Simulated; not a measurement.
# N5P3, PBE: a self-consistent calculation at fixed positions

Program: an electronic-structure code (development build), plane waves with its own PAW datasets. The cell is strained, with displaced atoms. It was generated, and needn't be a real material.

## Input

Lengths are in Å, energies in eV and positions fractional. Keys for the starting density, mixing and convergence are left out.

```yaml
crystal:
  lattice:
    - [-0.043075, 2.560318, 0.025527]
    - [0.029143, 0.042986, 4.294054]
    - [6.379907, 1.152574, -2.091638]
  atoms:
    - { symbol: "N", position: [0.096506, 0.972353, 0.785486] }
    - { symbol: "N", position: [0.914866, 0.141635, 0.197328] }
    - { symbol: "N", position: [0.528434, 0.537024, 0.019308] }
    - { symbol: P, position: [0.593639, 0.777995, 0.630092] }
    - { symbol: P, position: [0.319323, 0.113707, 0.345224] }
    - { symbol: P, position: [0.048815, 0.301477, 0.002538] }
    - { symbol: "N", position: [0.83662, 0.919756, 0.484539] }
    - { symbol: "N", position: [0.22971, 0.499248, 0.56125] }
kpoints:
  mp_grid: { grid: [7, 5, 3], shift: [0.5, 0.5, 0.5] }
magnetization:
  spin_polarized: false
scf:
  occupations: { method: fermi_dirac, width: 0.0145 }
  lower_state_search: "off"
hamiltonian:
  pseudopotentials: { kind: paw }
  xc: pbe
basis:
  ecutwfc: 420
```

## Result

- Free energy: -4182.9172 eV per cell, -522.8647 eV per atom (its zero depends on the PAW datasets)
- Energy extrapolated to zero smearing: -4182.9172 eV per cell
- Valence electrons: 40
- k-points at the start of the run: 53
- Spin: not polarised

Electrons near each atom are the smooth valence density's integral over a sphere (radii in Å: N 1.02, P 1.39). The spheres may overlap, only waves up to 11 Å⁻¹ are summed, and the values aren't ionic charges.

| Atom | Electrons |
|---|---|
| N 1 | 5.52 |
| N 2 | 5.60 |
| N 3 | 5.32 |
| P 4 | 9.29 |
| P 5 | 6.99 |
| P 6 | 7.69 |
| N 7 | 5.61 |
| N 8 | 5.41 |

Long-wave Fourier components of the smooth valence density, as its integral over the cell times exp(-iG·r), in electrons:

| h k l | d, Å | Re | Im |
|---|---|---|---|
| 0 0 1 | 6.413 | -2.78 | 0.53 |
| 0 1 0 | 4.088 | 3.64 | -1.07 |
| 0 1 -1 | 4.054 | 2.34 | -3.99 |
| 0 0 2 | 3.206 | 4.65 | -3.57 |
| 0 1 1 | 3.051 | -8.11 | -4.38 |
| 0 1 -2 | 3.009 | -8.93 | -1.98 |
| 1 0 0 | 2.526 | 3.71 | -0.68 |
| 1 0 1 | 2.493 | 1.81 | 0.55 |
| 1 0 -1 | 2.229 | -4.94 | 0.46 |
| 1 1 0 | 2.218 | 5.48 | 0.95 |
| 0 1 2 | 2.216 | -6.46 | 5.74 |
| 0 1 -3 | 2.189 | -7.36 | 3.26 |
| 1 -1 1 | 2.179 | 3.27 | -1.86 |
| 1 0 2 | 2.164 | -3.63 | 1.54 |

This state isn't known to be the ground state.
